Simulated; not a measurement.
# CH4, r2SCAN: a self-consistent calculation at fixed positions

Program: an electronic-structure code (development build), plane waves with its own PAW datasets. The system is an isolated atom, molecule or cluster in a periodic box.

## Input

Lengths are in Å, energies in eV and positions fractional. Keys for the starting density, mixing and convergence are left out.

```yaml
crystal:
  lattice:
    - [12.270017, 0.0, 0.0]
    - [0.0, 12.2587, 0.0]
    - [0.0, 0.0, 12.345167]
  atoms:
    - { symbol: C, position: [0.480205582, 0.504235396, 0.482020713] }
    - { symbol: H, position: [0.566807287, 0.495225144, 0.456248051] }
    - { symbol: H, position: [0.442161937, 0.566407381, 0.430555696] }
    - { symbol: H, position: [0.474807889, 0.536818587, 0.569444304] }
    - { symbol: H, position: [0.433192713, 0.433592619, 0.470086715] }
kpoints:
  mp_grid: { grid: [1, 1, 1], shift: [0.0, 0.0, 0.0] }
magnetization:
  spin_polarized: false
scf:
  occupations: { method: fixed }
  lower_state_search: "off"
hamiltonian:
  pseudopotentials: { kind: paw }
  xc: r2scan
basis:
  ecutwfc: 500
```

## Result

- Free energy: -316.5615 eV per cell, -63.3123 eV per atom (its zero depends on the PAW datasets)
- Valence electrons: 8
- k-points at the start of the run: 1
- Spin: not polarised

Electrons near each atom are the smooth valence density's integral over a sphere (radii in Å: C 1.06, H 0.66). The spheres may overlap, only waves up to 11 Å⁻¹ are summed, and the values aren't ionic charges.

| Atom | Electrons |
|---|---|
| C 1 | 4.55 |
| H 2 | 0.84 |
| H 3 | 0.87 |
| H 4 | 0.80 |
| H 5 | 0.92 |

Long-wave Fourier components of the smooth valence density, as its integral over the cell times exp(-iG·r), in electrons:

| h k l | d, Å | Re | Im |
|---|---|---|---|
| 0 0 1 | 12.345 | -7.52 | -0.88 |
| 1 0 0 | 12.270 | -7.51 | -0.97 |
| 0 1 0 | 12.259 | -7.58 | 0.29 |
| 1 0 1 | 8.703 | 6.96 | 1.70 |
| 1 0 -1 | 8.703 | 7.16 | 0.11 |
| 0 1 1 | 8.699 | 7.14 | 0.57 |
| 0 1 -1 | 8.699 | 7.12 | -1.06 |
| 1 1 0 | 8.672 | 7.16 | 0.60 |
| 1 -1 0 | 8.672 | 7.08 | 1.18 |
| 1 1 1 | 7.096 | -6.65 | -1.35 |
| 1 1 -1 | 7.096 | -6.80 | 0.17 |
| 1 -1 1 | 7.096 | -6.58 | -1.79 |
| 1 -1 -1 | 7.096 | -6.76 | -0.35 |
| 0 0 2 | 6.173 | 6.23 | 1.57 |

This state isn't known to be the ground state.
